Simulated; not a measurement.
# Cr, r2SCAN: a self-consistent calculation at fixed positions

Program: an electronic-structure code (development build), plane waves with its own PAW datasets. The cell matches entry 1534885 of the Crystallography Open Database, at 1.049 times its volume per atom.

## Input

Lengths are in Å, energies in eV and positions fractional. Keys for the starting density, mixing and convergence are left out.

```yaml
crystal:
  lattice:
    - [0.0, 1.828892, 1.828892]
    - [1.828892, 0.0, 1.828892]
    - [1.828892, 1.828892, 0.0]
  atoms:
    - { symbol: Cr, position: [0.0, 0.0, 0.0] }
kpoints:
  mp_grid: { grid: [8, 8, 8], shift: [0.0, 0.0, 0.0] }
magnetization:
  spin_polarized: false
scf:
  occupations: { method: gaussian, width: 0.048 }
  lower_state_search: "off"
hamiltonian:
  pseudopotentials: { kind: paw }
  xc: r2scan
basis:
  ecutwfc: 500
```

## Result

- Free energy: -3381.9744 eV per cell, -3381.9744 eV per atom (its zero depends on the PAW datasets)
- Energy extrapolated to zero smearing: -3381.9731 eV per cell
- Valence electrons: 14
- k-points at the start of the run: 29
- Spin: not polarised

Electrons near each atom are the smooth valence density's integral over a sphere (radii in Å: Cr 1.40). The spheres may overlap, only waves up to 11 Å⁻¹ are summed, and the values aren't ionic charges.

| Atom | Electrons |
|---|---|
| Cr 1 | 13.80 |

Long-wave Fourier components of the smooth valence density, as its integral over the cell times exp(-iG·r), in electrons:

| h k l | d, Å | Re | Im |
|---|---|---|---|
| 1 1 1 | 2.112 | 6.91 | 0.00 |
| 0 0 1 | 2.112 | 6.91 | 0.00 |
| 0 1 0 | 2.112 | 6.91 | 0.00 |
| 1 0 0 | 2.112 | 6.91 | 0.00 |
| 0 1 1 | 1.829 | 5.86 | 0.00 |
| 1 0 1 | 1.829 | 5.86 | 0.00 |
| 1 1 0 | 1.829 | 5.86 | 0.00 |
| 1 1 2 | 1.293 | 3.40 | 0.00 |
| 1 -1 0 | 1.293 | 3.40 | 0.00 |
| 0 1 -1 | 1.293 | 3.40 | 0.00 |
| 1 0 -1 | 1.293 | 3.40 | 0.00 |
| 1 2 1 | 1.293 | 3.40 | 0.00 |
| 2 1 1 | 1.293 | 3.40 | 0.00 |
| 0 1 2 | 1.103 | 2.21 | 0.00 |

This state isn't known to be the ground state.
